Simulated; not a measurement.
# Cd2Te2N4H8, a composed functional: a self-consistent calculation at fixed positions

Program: an electronic-structure code (development build), plane waves with its own PAW datasets. The cell is a known structure type with other elements put in, at an estimated volume. It was generated, and needn't be a real material.

## Input

Lengths are in Å, energies in eV and positions fractional. Keys for the starting density, mixing and convergence are left out.

```yaml
crystal:
  lattice:
    - [4.319491, 0.0, 0.0]
    - [0.0, 7.064826, 0.0]
    - [-1.159506, 0.0, 7.380864]
  atoms:
    - { symbol: Cd, position: [0.7668, 0.9555, 0.5505] }
    - { symbol: Cd, position: [0.2332, 0.4555, 0.4495] }
    - { symbol: Te, position: [0.78305, 0.3284, 0.62736] }
    - { symbol: Te, position: [0.21695, 0.8284, 0.37264] }
    - { symbol: "N", position: [0.831, 0.836, 0.8168] }
    - { symbol: "N", position: [0.169, 0.336, 0.1832] }
    - { symbol: H, position: [0.812, 0.689093, 0.805491] }
    - { symbol: H, position: [0.188, 0.189093, 0.194509] }
    - { symbol: H, position: [0.057964, 0.866337, 0.880531] }
    - { symbol: H, position: [0.942036, 0.366337, 0.119469] }
    - { symbol: "N", position: [0.606, 0.904, 0.9323] }
    - { symbol: "N", position: [0.394, 0.404, 0.0677] }
    - { symbol: H, position: [0.602, 0.0404, 0.9186] }
    - { symbol: H, position: [0.398, 0.5404, 0.0814] }
    - { symbol: H, position: [0.7532, 0.8815, 0.0581] }
    - { symbol: H, position: [0.2468, 0.3815, 0.9419] }
kpoints:
  mp_grid: { grid: [4, 3, 3], shift: [0.0, 0.0, 0.5] }
magnetization:
  spin_polarized: false
scf:
  occupations: { method: fermi_dirac }
  lower_state_search: "off"
hamiltonian:
  pseudopotentials: { kind: paw }
  xc: { exchange: rpw86, correlation: pbe }
basis:
  ecutwfc: 420
```

## Result

- Free energy: -32350.5566 eV per cell, -2021.9098 eV per atom (its zero depends on the PAW datasets)
- Energy extrapolated to zero smearing: -32350.5566 eV per cell
- Valence electrons: 100
- k-points at the start of the run: 14
- Spin: not polarised

Electrons near each atom are the smooth valence density's integral over a sphere (radii in Å: Cd 1.40, Te 1.40, N 1.02, H 0.66). The spheres may overlap, only waves up to 11 Å⁻¹ are summed, and the values aren't ionic charges.

| Atom | Electrons |
|---|---|
| Cd 1 | 18.98 |
| Cd 2 | 18.98 |
| Te 3 | 14.27 |
| Te 4 | 14.27 |
| N 5 | 5.45 |
| N 6 | 5.45 |
| H 7 | 0.92 |
| H 8 | 0.92 |
| H 9 | 0.92 |
| H 10 | 0.92 |
| N 11 | 5.42 |
| N 12 | 5.42 |
| H 13 | 1.07 |
| H 14 | 1.07 |
| H 15 | 0.90 |
| H 16 | 0.90 |

Long-wave Fourier components of the smooth valence density, as its integral over the cell times exp(-iG·r), in electrons:

| h k l | d, Å | Re | Im |
|---|---|---|---|
| 0 0 1 | 7.381 | -38.0 | 0.00 |
| 0 1 1 | 5.104 | 3.15 | 8.92 |
| 0 1 -1 | 5.104 | -3.15 | -8.92 |
| 1 0 0 | 4.267 | 6.55 | 0.00 |
| 1 0 -1 | 3.971 | 24.5 | 0.00 |
| 0 0 2 | 3.690 | 24.5 | 0.00 |
| 1 1 0 | 3.653 | 0.96 | 26.9 |
| 1 -1 0 | 3.653 | -0.96 | 26.9 |
| 0 2 0 | 3.532 | 12.5 | 48.6 |
| 1 0 1 | 3.468 | -42.3 | 0.00 |
| 1 1 -1 | 3.462 | -10.2 | -13.0 |
| 1 -1 -1 | 3.462 | 10.2 | -13.0 |
| 0 1 2 | 3.271 | -21.6 | 1.46 |
| 0 1 -2 | 3.271 | 21.6 | -1.46 |

This state isn't known to be the ground state.
